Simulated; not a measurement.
# Rb2O6N2, HSE06: a self-consistent calculation at fixed positions

Program: an electronic-structure code (development build), plane waves with its own PAW datasets. The cell is strained, with displaced atoms. It was generated, and needn't be a real material.

## Input

Lengths are in Å, energies in eV and positions fractional. Keys for the starting density, mixing and convergence are left out.

```yaml
crystal:
  lattice:
    - [5.721004, -0.009318, -0.037863]
    - [-0.008519, 5.108639, -0.046277]
    - [-0.032057, -0.042856, 4.722393]
  atoms:
    - { symbol: Rb, position: [0.02148, 0.506485, 0.581579] }
    - { symbol: Rb, position: [0.491489, 0.984334, 0.416469] }
    - { symbol: O, position: [0.003401, 0.025656, 0.265229] }
    - { symbol: O, position: [0.524929, 0.519543, 0.723199] }
    - { symbol: O, position: [0.198408, 0.003603, 0.860035] }
    - { symbol: O, position: [0.803073, 0.985067, 0.872388] }
    - { symbol: O, position: [0.694183, 0.491249, 0.155207] }
    - { symbol: O, position: [0.31392, 0.533943, 0.144585] }
    - { symbol: "N", position: [0.008541, 0.003041, 0.012567] }
    - { symbol: "N", position: [0.503747, 0.488491, 0.003625] }
kpoints:
  mp_grid: { grid: [2, 2, 3], shift: [0, 0, 0] }
magnetization:
  spin_polarized: false
scf:
  occupations: { method: methfessel_paxton, width: 0.0549 }
hamiltonian:
  pseudopotentials: { kind: paw }
  xc: hse06
basis:
  ecutwfc: 420
```

## Result

The hybrid ran on the mesh above. Its free energy and density were then corrected to a 3×4×4 mesh, by adding the change that a PBE run showed between the two meshes.

- Free energy: -10703.3243 eV per cell, -1070.3324 eV per atom (its zero depends on the PAW datasets)
- Valence electrons: 64
- k-points at the start of the run: 8
- Spin: not polarised

Electrons near each atom are the smooth valence density's integral over a sphere (radii in Å: Rb 1.40, O 0.95, N 1.02). The spheres may overlap, only waves up to 11 Å⁻¹ are summed, and the values aren't ionic charges.

| Atom | Electrons |
|---|---|
| Rb 1 | 7.49 |
| Rb 2 | 7.50 |
| O 3 | 6.12 |
| O 4 | 5.81 |
| O 5 | 5.89 |
| O 6 | 5.83 |
| O 7 | 5.90 |
| O 8 | 5.90 |
| N 9 | 6.47 |
| N 10 | 6.13 |

Long-wave Fourier components of the smooth valence density, as the integral over the cell of the density times exp(-iG·r), in electrons:

| h k l | d, Å | Re | Im |
|---|---|---|---|
| 1 0 0 | 5.721 | -0.52 | -0.56 |
| 0 1 0 | 5.108 | 0.08 | 1.59 |
| 0 0 1 | 4.721 | 8.76 | -1.10 |
| 1 -1 0 | 3.817 | 12.3 | 0.82 |
| 1 1 0 | 3.804 | 13.5 | -2.65 |
| 1 0 -1 | 3.666 | 0.50 | 0.11 |
| 1 0 1 | 3.618 | 0.15 | 1.28 |
| 0 1 -1 | 3.499 | 2.15 | -0.48 |
| 0 1 1 | 3.436 | 0.31 | 0.17 |
| 1 1 -1 | 2.995 | 16.4 | 2.39 |
| 1 -1 1 | 2.975 | 15.9 | 0.08 |
| 1 -1 -1 | 2.962 | 14.0 | -0.99 |
| 1 1 1 | 2.930 | 14.7 | -1.65 |
| 2 0 0 | 2.860 | 8.18 | -2.13 |

This state isn't known to be the ground state.
